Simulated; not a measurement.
# Cs2OsI6, PBE0: a self-consistent calculation at fixed positions

Program: an electronic-structure code (development build), plane waves with its own PAW datasets. The cell is a known structure type with other elements put in, at an estimated volume. It was generated, and needn't be a real material.

## Input

Lengths are in Å, energies in eV and positions fractional. Keys for the starting density, mixing and convergence are left out.

```yaml
crystal:
  lattice:
    - [0.0, 5.558923, 5.558923]
    - [5.558923, 0.0, 5.558923]
    - [5.558923, 5.558923, 0.0]
  atoms:
    - { symbol: Cs, position: [0.25, 0.25, 0.25] }
    - { symbol: Cs, position: [0.75, 0.75, 0.75] }
    - { symbol: Os, position: [0.0, 0.0, 0.0] }
    - { symbol: I, position: [0.757, 0.243, 0.243] }
    - { symbol: I, position: [0.243, 0.757, 0.243] }
    - { symbol: I, position: [0.243, 0.757, 0.757] }
    - { symbol: I, position: [0.757, 0.243, 0.757] }
    - { symbol: I, position: [0.243, 0.243, 0.757] }
    - { symbol: I, position: [0.757, 0.757, 0.243] }
kpoints:
  mp_grid: { grid: [2, 2, 2], shift: [0, 0, 0] }
magnetization:
  spin_polarized: false
scf:
  occupations: { method: gaussian, width: 0.0101 }
hamiltonian:
  pseudopotentials: { kind: paw }
  xc: pbe0
basis:
  ecutwfc: 420
```

## Result

The hybrid ran on the mesh above. Its free energy and density were then corrected to a 3×3×3 mesh, by adding the change that a PBE run showed between the two meshes.

- Free energy: -67837.9697 eV per cell, -7537.5522 eV per atom (its zero depends on the PAW datasets)
- Valence electrons: 136
- k-points at the start of the run: 3
- Spin: not polarised

Electrons near each atom are the smooth valence density's integral over a sphere (radii in Å: Cs 1.40, Os 1.40, I 1.40). The spheres may overlap, only waves up to 11 Å⁻¹ are summed, and the values aren't ionic charges.

| Atom | Electrons |
|---|---|
| Cs 1 | 6.70 |
| Cs 2 | 6.70 |
| Os 3 | 14.63 |
| I 4 | 15.12 |
| I 5 | 15.12 |
| I 6 | 15.12 |
| I 7 | 15.12 |
| I 8 | 15.12 |
| I 9 | 15.12 |

Long-wave Fourier components of the smooth valence density, as its integral over the cell times exp(-iG·r), in electrons:

| h k l | d, Å | Re | Im |
|---|---|---|---|
| 0 0 1 | 6.419 | 17.9 | 0.00 |
| 0 1 0 | 6.419 | 17.9 | 0.00 |
| 1 0 0 | 6.419 | 17.9 | 0.00 |
| 1 1 1 | 6.419 | 17.9 | 0.00 |
| 0 1 1 | 5.559 | 29.5 | 0.00 |
| 1 0 1 | 5.559 | 29.5 | 0.00 |
| 1 1 0 | 5.559 | 29.5 | 0.00 |
| 0 1 -1 | 3.931 | -4.20 | 0.00 |
| 1 0 -1 | 3.931 | -4.20 | 0.00 |
| 1 1 2 | 3.931 | -4.20 | 0.00 |
| 1 2 1 | 3.931 | -4.20 | 0.00 |
| 1 -1 0 | 3.931 | -4.20 | 0.00 |
| 2 1 1 | 3.931 | -4.20 | 0.00 |
| 0 1 2 | 3.352 | 9.07 | 0.00 |

This state isn't known to be the ground state.
